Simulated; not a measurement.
# Ba4In2Ga2Pt2, PBE0: a self-consistent calculation at fixed positions

Program: an electronic-structure code (development build), plane waves with its own PAW datasets. The cell is a known structure type with other elements put in, then strained and with its atoms displaced. It was generated, and needn't be a real material.

## Input

Lengths are in Å, energies in eV and positions fractional. Keys for the starting density, mixing and convergence are left out.

```yaml
crystal:
  lattice:
    - [7.75778, -0.269258, 0.093015]
    - [-0.156377, 4.385478, 0.082058]
    - [-3.110687, 0.283676, 9.359283]
  atoms:
    - { symbol: Ba, position: [0.807917, 0.245172, 0.04147] }
    - { symbol: Ba, position: [0.198134, 0.744548, 0.950165] }
    - { symbol: Ba, position: [0.806427, 0.2266, 0.617477] }
    - { symbol: Ba, position: [0.182995, 0.76174, 0.369058] }
    - { symbol: In, position: [0.320639, 0.226789, 0.699734] }
    - { symbol: In, position: [0.641497, 0.732705, 0.300921] }
    - { symbol: Ga, position: [0.461738, 0.26827, 0.248085] }
    - { symbol: Ga, position: [0.545841, 0.755385, 0.758786] }
    - { symbol: Pt, position: [0.172956, 0.259678, 0.181069] }
    - { symbol: Pt, position: [0.823694, 0.791154, 0.819656] }
kpoints:
  mp_grid: { grid: [2, 3, 1], shift: [0, 0, 0] }
magnetization:
  spin_polarized: false
scf:
  occupations: { method: fermi_dirac }
hamiltonian:
  pseudopotentials: { kind: paw }
  xc: pbe0
basis:
  ecutwfc: 420
```

## Result

The hybrid ran on the mesh above. Its free energy and density were then corrected to a 3×4×2 mesh, by adding the change that a PBE run showed between the two meshes.

- Free energy: -67628.3201 eV per cell, -6762.8320 eV per atom (its zero depends on the PAW datasets)
- Valence electrons: 128
- k-points at the start of the run: 4
- Spin: not polarised

Electrons near each atom are the smooth valence density's integral over a sphere (radii in Å: Ba 1.40, In 1.40, Ga 1.40, Pt 1.40). The spheres may overlap, only waves up to 11 Å⁻¹ are summed, and the values aren't ionic charges.

| Atom | Electrons |
|---|---|
| Ba 1 | 7.46 |
| Ba 2 | 7.44 |
| Ba 3 | 7.44 |
| Ba 4 | 7.43 |
| In 5 | 11.45 |
| In 6 | 11.57 |
| Ga 7 | 12.61 |
| Ga 8 | 12.66 |
| Pt 9 | 17.44 |
| Pt 10 | 17.52 |

Long-wave Fourier components of the smooth valence density, as its integral over the cell times exp(-iG·r), in electrons:

| h k l | d, Å | Re | Im |
|---|---|---|---|
| 0 0 1 | 9.391 | 12.0 | -0.17 |
| 1 0 0 | 7.383 | -9.23 | -0.66 |
| 1 0 -1 | 6.904 | 30.4 | -1.52 |
| 1 0 1 | 5.103 | -9.03 | 1.71 |
| 0 0 2 | 4.695 | -46.9 | 1.69 |
| 1 0 -2 | 4.648 | 37.7 | 3.71 |
| 0 1 0 | 4.375 | 3.50 | -0.32 |
| 0 1 1 | 4.025 | -22.7 | 8.28 |
| 0 1 -1 | 3.909 | 22.9 | -7.31 |
| 1 -1 0 | 3.858 | 27.7 | 4.87 |
| 2 0 -1 | 3.854 | 21.7 | 5.73 |
| 1 -1 -1 | 3.836 | 6.53 | 2.14 |
| 2 0 0 | 3.691 | -19.2 | -3.16 |
| 1 1 0 | 3.676 | -22.7 | 0.67 |

This state isn't known to be the ground state.
